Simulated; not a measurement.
# PtSbMn, r2SCAN: a self-consistent calculation at fixed positions

Program: an electronic-structure code (development build), plane waves with its own PAW datasets. The cell is strained, with displaced atoms. It was generated, and needn't be a real material.

## Input

Lengths are in Å, energies in eV and positions fractional. Keys for the starting density, mixing and convergence are left out.

```yaml
crystal:
  lattice:
    - [0.036045, 3.083641, 3.21703]
    - [3.058489, 0.196345, 3.05673]
    - [3.117362, 2.982214, 0.137472]
  atoms:
    - { symbol: Pt, position: [0.254409, 0.244411, 0.218252] }
    - { symbol: Sb, position: [0.981658, 0.008243, 0.950794] }
    - { symbol: Mn, position: [0.464422, 0.479267, 0.550855] }
kpoints:
  mp_grid: { grid: [5, 5, 5], shift: [0.5, 0.5, 0.5] }
magnetization:
  spin_polarized: false
scf:
  occupations: { method: fermi_dirac }
  lower_state_search: "off"
hamiltonian:
  pseudopotentials: { kind: paw }
  xc: r2scan
basis:
  ecutwfc: 500
```

## Result

- Free energy: -22938.0604 eV per cell, -7646.0201 eV per atom (its zero depends on the PAW datasets)
- Energy extrapolated to zero smearing: -22937.9791 eV per cell
- Valence electrons: 48
- k-points at the start of the run: 63
- Spin: not polarised

Electrons near each atom are the smooth valence density's integral over a sphere (radii in Å: Pt 1.40, Sb 1.40, Mn 1.40). The spheres may overlap, only waves up to 11 Å⁻¹ are summed, and the values aren't ionic charges.

| Atom | Electrons |
|---|---|
| Pt 1 | 17.46 |
| Sb 2 | 13.37 |
| Mn 3 | 14.64 |

Long-wave Fourier components of the smooth valence density, as its integral over the cell times exp(-iG·r), in electrons:

| h k l | d, Å | Re | Im |
|---|---|---|---|
| 1 1 1 | 3.633 | -4.64 | 15.7 |
| 1 0 0 | 3.574 | -1.51 | -13.9 |
| 0 0 1 | 3.414 | 1.06 | -5.36 |
| 0 1 0 | 3.325 | -0.97 | -13.8 |
| 0 1 1 | 3.069 | 8.30 | -2.30 |
| 1 1 0 | 3.057 | 7.79 | 4.14 |
| 1 0 1 | 2.923 | 7.63 | 0.74 |
| 2 1 1 | 2.226 | 21.3 | 6.55 |
| 1 0 -1 | 2.176 | 20.4 | 1.34 |
| 1 2 1 | 2.155 | 21.0 | 5.04 |
| 1 1 2 | 2.151 | 19.3 | 4.54 |
| 1 -1 0 | 2.083 | 20.6 | 1.33 |
| 0 1 -1 | 2.015 | 18.6 | 0.16 |
| 2 2 1 | 1.891 | -0.48 | -5.86 |

This state isn't known to be the ground state.
